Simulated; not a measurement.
# La2P8Co2, a composed functional: a self-consistent calculation at fixed positions

Program: an electronic-structure code (development build), plane waves with its own PAW datasets. The cell is a known structure type with other elements put in, at an estimated volume. It was generated, and needn't be a real material.

## Input

Lengths are in Å, energies in eV and positions fractional. Keys for the starting density, mixing and convergence are left out.

```yaml
crystal:
  lattice:
    - [7.940656, 0.0, 0.0]
    - [0.0, 4.209032, 0.0]
    - [0.0, 0.0, 7.241556]
  atoms:
    - { symbol: La, position: [0.25, 0.0, 0.388] }
    - { symbol: La, position: [0.75, 0.0, 0.612] }
    - { symbol: P, position: [0.0, 0.0, 0.0] }
    - { symbol: P, position: [0.5, 0.0, 0.0] }
    - { symbol: P, position: [0.25, 0.5, 0.022] }
    - { symbol: P, position: [0.75, 0.5, 0.978] }
    - { symbol: Co, position: [0.25, 0.0, 0.813] }
    - { symbol: Co, position: [0.75, 0.0, 0.187] }
    - { symbol: P, position: [0.061, 0.5, 0.708] }
    - { symbol: P, position: [0.439, 0.5, 0.708] }
    - { symbol: P, position: [0.561, 0.5, 0.292] }
    - { symbol: P, position: [0.939, 0.5, 0.292] }
kpoints:
  mp_grid: { grid: [3, 4, 3], shift: [0.0, 0.5, 0.5] }
magnetization:
  spin_polarized: false
scf:
  occupations: { method: cold, width: 0.0147 }
  lower_state_search: "off"
hamiltonian:
  pseudopotentials: { kind: paw }
  xc: { exchange: r2scan, correlation: pbe }
basis:
  ecutwfc: 500
```

## Result

- Free energy: -28861.2196 eV per cell, -2405.1016 eV per atom (its zero depends on the PAW datasets)
- Energy extrapolated to zero smearing: -28861.2193 eV per cell
- Valence electrons: 96
- k-points at the start of the run: 8
- Spin: not polarised

Electrons near each atom are the smooth valence density's integral over a sphere (radii in Å: La 1.40, P 1.39, Co 1.39). The spheres may overlap, only waves up to 11 Å⁻¹ are summed, and the values aren't ionic charges.

| Atom | Electrons |
|---|---|
| La 1 | 8.08 |
| La 2 | 8.08 |
| P 3 | 4.30 |
| P 4 | 4.30 |
| P 5 | 4.24 |
| P 6 | 4.24 |
| Co 7 | 16.59 |
| Co 8 | 16.59 |
| P 9 | 4.23 |
| P 10 | 4.23 |
| P 11 | 4.23 |
| P 12 | 4.23 |

Long-wave Fourier components of the smooth valence density, as its integral over the cell times exp(-iG·r), in electrons:

| h k l | d, Å | Re | Im |
|---|---|---|---|
| 0 0 1 | 7.242 | 11.0 | 0.00 |
| 1 0 1 | 5.351 | 22.7 | 0.00 |
| 1 0 -1 | 5.351 | -22.7 | 0.00 |
| 0 1 0 | 4.209 | 29.3 | 0.00 |
| 2 0 0 | 3.970 | -31.8 | 0.00 |
| 0 1 1 | 3.639 | 5.48 | 0.00 |
| 0 1 -1 | 3.639 | 5.48 | 0.00 |
| 0 0 2 | 3.621 | -16.7 | 0.00 |
| 2 0 1 | 3.481 | -4.61 | 0.00 |
| 2 0 -1 | 3.481 | -4.61 | 0.00 |
| 1 1 1 | 3.308 | 16.1 | 0.00 |
| 1 1 -1 | 3.308 | -16.1 | 0.00 |
| 1 -1 1 | 3.308 | 16.1 | 0.00 |
| 1 -1 -1 | 3.308 | -16.1 | 0.00 |

This state isn't known to be the ground state.
